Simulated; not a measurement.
# CoO3Sr, r2SCAN +U: a self-consistent calculation at fixed positions

Program: an electronic-structure code (development build), plane waves with its own PAW datasets. The cell is a known structure type with other elements put in, at an estimated volume. It was generated, and needn't be a real material.

## Input

Lengths are in Å, energies in eV and positions fractional. Keys for the starting density, mixing and convergence are left out.

```yaml
crystal:
  lattice:
    - [3.76773586, 0.0, 0.0]
    - [0.0, 3.76773586, 0.0]
    - [0.0, 0.0, 3.76773586]
  atoms:
    - { symbol: Co, position: [0.0, 0.0, 0.0], spin: 5.0 }
    - { symbol: O, position: [0.5, 0.0, 0.0] }
    - { symbol: O, position: [0.0, 0.5, 0.0] }
    - { symbol: O, position: [0.0, 0.0, 0.5] }
    - { symbol: Sr, position: [0.5, 0.5, 0.5] }
kpoints:
  mp_grid: { grid: [5, 5, 5], shift: [0.5, 0.5, 0.5] }
magnetization:
  spin_polarized: true
scf:
  occupations: { method: fermi_dirac }
hamiltonian:
  pseudopotentials: { kind: paw }
  xc: r2scan
  hubbard:
    projectors: all-electron-ortho-atomic
    sites: [{ species: Co, l: d, u_eff: 6.2 }]
basis:
  ecutwfc: 500
```

## Result

- Free energy: -10391.0500 eV per cell, -2078.2100 eV per atom (its zero depends on the PAW datasets)
- Energy extrapolated to zero smearing: -10391.0093 eV per cell
- Valence electrons: 45
- k-points at the start of the run: 63 (the crystal's symmetry wasn't imposed)
- Spin: collinear
- Total spin moment of the cell: about 1.0 μB

Electrons near each atom are the smooth valence density's integral over a sphere (radii in Å: Co 1.39, O 0.95, Sr 1.40). The spheres may overlap, only waves up to 11 Å⁻¹ are summed, and the values aren't ionic charges. The spin moments are the program's own, from other spheres that don't overlap.

| Atom | Electrons | Spin moment, μB |
|---|---|---|
| Co 1 | 17.95 | 2.04 |
| O 2 | 5.70 | -0.38 |
| O 3 | 5.70 | -0.38 |
| O 4 | 5.70 | -0.38 |
| Sr 5 | 8.11 | 0.01 |

Eigenvalues of the Hubbard occupation matrices (spin up; spin down):

- Co 1 3d: 0.82 0.82 0.99 0.99 1.00; 0.08 0.18 0.18 1.00 1.00

Long-wave Fourier components of the smooth valence density, as its integral over the cell times exp(-iG·r), in electrons:

| h k l | d, Å | Re | Im |
|---|---|---|---|
| 0 0 1 | 3.768 | 12.7 | 0.00 |
| 0 1 0 | 3.768 | 12.7 | 0.00 |
| 1 0 0 | 3.768 | 12.7 | 0.00 |
| 0 1 1 | 2.664 | 11.5 | 0.00 |
| 0 1 -1 | 2.664 | 11.4 | 0.00 |
| 1 0 1 | 2.664 | 11.4 | 0.00 |
| 1 0 -1 | 2.664 | 11.5 | 0.00 |
| 1 1 0 | 2.664 | 11.4 | 0.00 |
| 1 -1 0 | 2.664 | 11.5 | 0.00 |
| 1 1 1 | 2.175 | -2.75 | 0.00 |
| 1 1 -1 | 2.175 | -2.75 | 0.00 |
| 1 -1 1 | 2.175 | -2.75 | 0.00 |
| 1 -1 -1 | 2.175 | -2.69 | 0.00 |
| 0 0 2 | 1.884 | 19.3 | 0.00 |

This state isn't known to be the ground state.
